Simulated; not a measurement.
# BiCs2F6Cu, PBE +U: a self-consistent calculation at fixed positions

Program: an electronic-structure code (development build), plane waves with its own PAW datasets. The cell is a known structure type with other elements put in, at an estimated volume. It was generated, and needn't be a real material.

## Input

Lengths are in Å, energies in eV and positions fractional. Keys for the starting density, mixing and convergence are left out.

```yaml
crystal:
  lattice:
    - [0.0, 4.6991742, 4.6991742]
    - [4.6991742, 0.0, 4.6991742]
    - [4.6991742, 4.6991742, 0.0]
  atoms:
    - { symbol: Bi, position: [0.5, 0.5, 0.5] }
    - { symbol: Cs, position: [0.25, 0.25, 0.25] }
    - { symbol: Cs, position: [0.75, 0.75, 0.75] }
    - { symbol: F, position: [0.782, 0.218, 0.218] }
    - { symbol: F, position: [0.218, 0.782, 0.218] }
    - { symbol: F, position: [0.218, 0.782, 0.782] }
    - { symbol: F, position: [0.782, 0.218, 0.782] }
    - { symbol: F, position: [0.218, 0.218, 0.782] }
    - { symbol: F, position: [0.782, 0.782, 0.218] }
    - { symbol: Cu, position: [0.0, 0.0, 0.0] }
kpoints:
  mp_grid: { grid: [4, 4, 4], shift: [0.0, 0.0, 0.0] }
magnetization:
  spin_polarized: true
scf:
  occupations: { method: fermi_dirac }
hamiltonian:
  pseudopotentials: { kind: paw }
  xc: pbe
  hubbard:
    projectors: all-electron-ortho-atomic
    sites:
      - { species: Cu, l: d, u_eff: 6.98 }
      - { species: F, l: p, u_eff: 0.0 }
    v: [{ species: [Cu, F], l: [d, p], v: 0.38, r_cut: 2.459 }]
basis:
  ecutwfc: 420
```

## Result

- Free energy: -35216.1615 eV per cell, -3521.6161 eV per atom (its zero depends on the PAW datasets)
- Energy extrapolated to zero smearing: -35216.1590 eV per cell
- Valence electrons: 94
- k-points at the start of the run: 8
- Spin: collinear, with every site's spin moment under 0.01 μB

Electrons near each atom are the smooth valence density's integral over a sphere (radii in Å: Bi 1.40, Cs 1.40, F 0.96, Cu 1.40). The spheres may overlap, only waves up to 11 Å⁻¹ are summed, and the values aren't ionic charges.

| Atom | Electrons |
|---|---|
| Bi 1 | 12.33 |
| Cs 2 | 6.68 |
| Cs 3 | 6.68 |
| F 4 | 6.63 |
| F 5 | 6.63 |
| F 6 | 6.63 |
| F 7 | 6.63 |
| F 8 | 6.63 |
| F 9 | 6.63 |
| Cu 10 | 18.73 |

Long-wave Fourier components of the smooth valence density, as its integral over the cell times exp(-iG·r), in electrons:

| h k l | d, Å | Re | Im |
|---|---|---|---|
| 0 0 1 | 5.426 | 13.6 | 0.00 |
| 0 1 0 | 5.426 | 13.6 | 0.00 |
| 1 0 0 | 5.426 | 13.6 | 0.00 |
| 1 1 1 | 5.426 | 13.6 | 0.00 |
| 0 1 1 | 4.699 | 30.5 | 0.00 |
| 1 0 1 | 4.699 | 30.5 | 0.00 |
| 1 1 0 | 4.699 | 30.5 | 0.00 |
| 0 1 -1 | 3.323 | 21.2 | 0.00 |
| 1 0 -1 | 3.323 | 21.2 | 0.00 |
| 1 1 2 | 3.323 | 21.2 | 0.00 |
| 1 2 1 | 3.323 | 21.2 | 0.00 |
| 1 -1 0 | 3.323 | 21.2 | 0.00 |
| 2 1 1 | 3.323 | 21.2 | 0.00 |
| 1 1 -1 | 2.834 | 5.01 | 0.00 |

This state isn't known to be the ground state.
